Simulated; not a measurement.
# FeSi2S4, a composed functional: a self-consistent calculation at fixed positions

Program: an electronic-structure code (development build), plane waves with its own PAW datasets. The cell is a known structure type with other elements put in, at an estimated volume. It was generated, and needn't be a real material.

## Input

Lengths are in Å, energies in eV and positions fractional. Keys for the starting density, mixing and convergence are left out.

```yaml
crystal:
  lattice:
    - [3.63762392, 0.0, 0.0]
    - [-1.81881247, 3.15027814, 0.0]
    - [0.0, 0.0, 12.00196874]
  atoms:
    - { symbol: Fe, position: [0.0, 0.0, 0.5] }
    - { symbol: Si, position: [0.3333, 0.6667, 0.2092] }
    - { symbol: Si, position: [0.6667, 0.3333, 0.7908] }
    - { symbol: S, position: [0.3333, 0.6667, 0.8694] }
    - { symbol: S, position: [0.6667, 0.3333, 0.1306] }
    - { symbol: S, position: [0.3333, 0.6667, 0.3927] }
    - { symbol: S, position: [0.6667, 0.3333, 0.6073] }
kpoints:
  mp_grid: { grid: [6, 6, 2], shift: [0.0, 0.0, 0.0] }
magnetization:
  spin_polarized: false
scf:
  occupations: { method: fermi_dirac }
  lower_state_search: "off"
hamiltonian:
  pseudopotentials: { kind: paw }
  xc: { exchange: { slater: 0.43, rpbe: 0.57 }, correlation: lda }
basis:
  ecutwfc: 420
```

## Result

- Free energy: -9339.6414 eV per cell, -1334.2345 eV per atom (its zero depends on the PAW datasets)
- Energy extrapolated to zero smearing: -9339.5500 eV per cell
- Valence electrons: 48
- k-points at the start of the run: 26
- Spin: not polarised

Electrons near each atom are the smooth valence density's integral over a sphere (radii in Å: Fe 1.40, Si 1.40, S 1.32). The spheres may overlap, only waves up to 11 Å⁻¹ are summed, and the values aren't ionic charges.

| Atom | Electrons |
|---|---|
| Fe 1 | 15.55 |
| Si 2 | 3.53 |
| Si 3 | 3.53 |
| S 4 | 5.43 |
| S 5 | 5.43 |
| S 6 | 5.42 |
| S 7 | 5.42 |

Long-wave Fourier components of the smooth valence density, as its integral over the cell times exp(-iG·r), in electrons:

| h k l | d, Å | Re | Im |
|---|---|---|---|
| 0 0 1 | 12.002 | -14.9 | 0.00 |
| 0 0 2 | 6.001 | 11.2 | 0.00 |
| 0 0 3 | 4.001 | -18.1 | 0.00 |
| 0 1 0 | 3.150 | 4.92 | 0.00 |
| 1 0 0 | 3.150 | 4.92 | 0.00 |
| 1 -1 0 | 3.150 | 4.92 | 0.00 |
| 0 1 1 | 3.047 | -10.3 | 0.00 |
| 0 1 -1 | 3.047 | -12.8 | 0.00 |
| 1 0 1 | 3.047 | -12.8 | 0.00 |
| 1 0 -1 | 3.047 | -10.3 | 0.00 |
| 1 -1 1 | 3.047 | -10.3 | 0.00 |
| 1 -1 -1 | 3.047 | -12.8 | 0.00 |
| 0 0 4 | 3.001 | 2.43 | 0.00 |
| 0 1 2 | 2.789 | 4.29 | 0.00 |

This state isn't known to be the ground state.
